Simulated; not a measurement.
# Ni6Cd2, a composed functional: a self-consistent calculation at fixed positions

Program: an electronic-structure code (development build), plane waves with its own PAW datasets. The cell is a known structure type with other elements put in, then strained and with its atoms displaced. It was generated, and needn't be a real material.

## Input

Lengths are in Å, energies in eV and positions fractional. Keys for the starting density, mixing and convergence are left out.

```yaml
crystal:
  lattice:
    - [-0.020266, 0.015315, 5.829143]
    - [4.681613, -3.305091, 2.889522]
    - [4.686068, 3.282763, -2.922157]
  atoms:
    - { symbol: Ni, position: [0.513858, 0.996275, 0.517178] }
    - { symbol: Ni, position: [0.978473, 0.012821, 0.491091] }
    - { symbol: Ni, position: [0.501363, 0.501492, 0.004541] }
    - { symbol: Ni, position: [0.985234, 0.506962, 0.996788] }
    - { symbol: Cd, position: [0.495557, 0.0136, 0.99568] }
    - { symbol: Ni, position: [0.510024, 0.506403, 0.507013] }
    - { symbol: Ni, position: [0.996987, 0.511435, 0.51527] }
    - { symbol: Cd, position: [0.995424, 0.02383, 0.985993] }
kpoints:
  mp_grid: { grid: [4, 4, 4], shift: [0.0, 0.5, 0.0] }
magnetization:
  spin_polarized: false
scf:
  occupations: { method: fermi_dirac }
  lower_state_search: "off"
hamiltonian:
  pseudopotentials: { kind: paw }
  xc: { exchange: { rpbe: 0.86, slater: 0.14 }, correlation: vwn5 }
basis:
  ecutwfc: 420
```

## Result

- Free energy: -51740.9497 eV per cell, -6467.6187 eV per atom (its zero depends on the PAW datasets)
- Energy extrapolated to zero smearing: -51740.5996 eV per cell
- Valence electrons: 148
- k-points at the start of the run: 32
- Spin: not polarised

Electrons near each atom are the smooth valence density's integral over a sphere (radii in Å: Ni 1.38, Cd 1.40). The spheres may overlap, only waves up to 11 Å⁻¹ are summed, and the values aren't ionic charges.

| Atom | Electrons |
|---|---|
| Ni 1 | 16.97 |
| Ni 2 | 16.97 |
| Ni 3 | 16.96 |
| Ni 4 | 16.96 |
| Cd 5 | 18.59 |
| Ni 6 | 16.94 |
| Ni 7 | 16.95 |
| Cd 8 | 18.60 |

Long-wave Fourier components of the smooth valence density, as its integral over the cell times exp(-iG·r), in electrons:

| h k l | d, Å | Re | Im |
|---|---|---|---|
| 0 1 0 | 5.409 | 1.82 | -2.32 |
| 0 0 1 | 5.385 | 2.18 | 5.01 |
| 1 0 -1 | 4.965 | 0.08 | -3.27 |
| 1 1 0 | 4.934 | -0.13 | -1.06 |
| 0 1 1 | 4.684 | 1.31 | -3.30 |
| 1 0 0 | 4.381 | -0.12 | 6.37 |
| 1 1 -1 | 4.359 | -0.29 | 0.01 |
| 0 1 -1 | 3.301 | -0.05 | -3.87 |
| 1 -1 -1 | 3.213 | 0.02 | -1.13 |
| 1 0 -2 | 3.194 | -0.34 | -0.52 |
| 1 2 0 | 3.188 | -0.32 | -0.82 |
| 1 1 1 | 3.186 | -0.11 | -5.64 |
| 2 1 -1 | 2.914 | -0.56 | -6.81 |
| 0 2 1 | 2.828 | -0.50 | 0.93 |

This state isn't known to be the ground state.
